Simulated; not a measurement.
# Pd2Bi2, r2SCAN: a self-consistent calculation at fixed positions

Program: an electronic-structure code (development build), plane waves with its own PAW datasets. The cell is a known structure type with other elements put in, then strained and with its atoms displaced. It was generated, and needn't be a real material.

## Input

Lengths are in Å, energies in eV and positions fractional. Keys for the starting density, mixing and convergence are left out.

```yaml
crystal:
  lattice:
    - [4.160922, 0.017544, -0.037571]
    - [-2.065268, 3.582105, -0.082121]
    - [-0.05197, -0.161172, 5.512033]
  atoms:
    - { symbol: Pd, position: [0.986898, 0.034378, 0.996265] }
    - { symbol: Pd, position: [0.021793, 0.966962, 0.54264] }
    - { symbol: Bi, position: [0.357541, 0.691048, 0.232358] }
    - { symbol: Bi, position: [0.681161, 0.360121, 0.766639] }
kpoints:
  mp_grid: { grid: [5, 5, 3], shift: [0.0, 0.5, 0.0] }
magnetization:
  spin_polarized: false
scf:
  occupations: { method: fermi_dirac, width: 0.0757 }
  lower_state_search: "off"
hamiltonian:
  pseudopotentials: { kind: paw }
  xc: r2scan
basis:
  ecutwfc: 500
```

## Result

- Free energy: -38793.9028 eV per cell, -9698.4757 eV per atom (its zero depends on the PAW datasets)
- Energy extrapolated to zero smearing: -38793.8858 eV per cell
- Valence electrons: 66
- k-points at the start of the run: 38
- Spin: not polarised

Electrons near each atom are the smooth valence density's integral over a sphere (radii in Å: Pd 1.40, Bi 1.40). The spheres may overlap, only waves up to 11 Å⁻¹ are summed, and the values aren't ionic charges.

| Atom | Electrons |
|---|---|
| Pd 1 | 17.69 |
| Pd 2 | 17.56 |
| Bi 3 | 12.94 |
| Bi 4 | 13.05 |

Long-wave Fourier components of the smooth valence density, as its integral over the cell times exp(-iG·r), in electrons:

| h k l | d, Å | Re | Im |
|---|---|---|---|
| 0 0 1 | 5.505 | 3.14 | 4.53 |
| 1 0 0 | 3.611 | 16.5 | 0.48 |
| 1 -1 0 | 3.587 | 16.3 | -0.92 |
| 0 1 0 | 3.586 | 16.5 | 1.43 |
| 0 1 -1 | 3.087 | -13.6 | -5.95 |
| 1 0 -1 | 3.083 | 12.8 | -2.43 |
| 1 -1 1 | 3.023 | 14.7 | 11.1 |
| 1 -1 -1 | 2.987 | -15.0 | 3.57 |
| 1 0 1 | 2.959 | -13.0 | 7.45 |
| 0 1 1 | 2.929 | 12.0 | -3.46 |
| 0 0 2 | 2.752 | 6.23 | -5.15 |
| 0 1 -2 | 2.246 | 18.1 | 3.10 |
| 1 0 -2 | 2.237 | 24.0 | 2.74 |
| 1 -1 2 | 2.197 | 20.0 | -3.37 |

This state isn't known to be the ground state.
